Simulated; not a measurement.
# OI4, r2SCAN: a self-consistent calculation at fixed positions

Program: an electronic-structure code (development build), plane waves with its own PAW datasets. The cell is a known structure type with other elements put in, at an estimated volume. It was generated, and needn't be a real material.

## Input

Lengths are in Å, energies in eV and positions fractional. Keys for the starting density, mixing and convergence are left out.

```yaml
crystal:
  lattice:
    - [5.998839, 0.0, 0.0]
    - [0.0, 5.998839, 0.0]
    - [0.0, 0.0, 5.998839]
  atoms:
    - { symbol: O, position: [0.0, 0.0, 0.0] }
    - { symbol: I, position: [0.25, 0.25, 0.25] }
    - { symbol: I, position: [0.75, 0.75, 0.25] }
    - { symbol: I, position: [0.25, 0.75, 0.75] }
    - { symbol: I, position: [0.75, 0.25, 0.75] }
kpoints:
  mp_grid: { grid: [3, 3, 3], shift: [0.0, 0.0, 0.0] }
magnetization:
  spin_polarized: false
scf:
  occupations: { method: fermi_dirac }
  lower_state_search: "off"
hamiltonian:
  pseudopotentials: { kind: paw }
  xc: r2scan
basis:
  ecutwfc: 500
```

## Result

- Free energy: -30674.3487 eV per cell, -6134.8697 eV per atom (its zero depends on the PAW datasets)
- Energy extrapolated to zero smearing: -30674.2164 eV per cell
- Valence electrons: 74
- k-points at the start of the run: 4
- Spin: not polarised

Electrons near each atom are the smooth valence density's integral over a sphere (radii in Å: O 0.95, I 1.40). The spheres may overlap, only waves up to 11 Å⁻¹ are summed, and the values aren't ionic charges.

| Atom | Electrons |
|---|---|
| O 1 | 5.23 |
| I 2 | 14.82 |
| I 3 | 14.82 |
| I 4 | 14.82 |
| I 5 | 14.82 |

Long-wave Fourier components of the smooth valence density, as its integral over the cell times exp(-iG·r), in electrons:

| h k l | d, Å | Re | Im |
|---|---|---|---|
| 0 0 1 | 5.999 | 5.55 | 0.00 |
| 0 1 0 | 5.999 | 5.55 | 0.00 |
| 1 0 0 | 5.999 | 5.55 | 0.00 |
| 0 1 1 | 4.242 | 4.82 | 0.00 |
| 0 1 -1 | 4.242 | 4.82 | 0.00 |
| 1 0 1 | 4.242 | 4.82 | 0.00 |
| 1 0 -1 | 4.242 | 4.82 | 0.00 |
| 1 1 0 | 4.242 | 4.82 | 0.00 |
| 1 -1 0 | 4.242 | 4.82 | 0.00 |
| 1 1 1 | 3.463 | 4.73 | 44.8 |
| 1 1 -1 | 3.463 | 4.73 | -44.8 |
| 1 -1 1 | 3.463 | 4.73 | -44.8 |
| 1 -1 -1 | 3.463 | 4.73 | 44.8 |
| 0 0 2 | 2.999 | -35.8 | 0.00 |

This state isn't known to be the ground state.
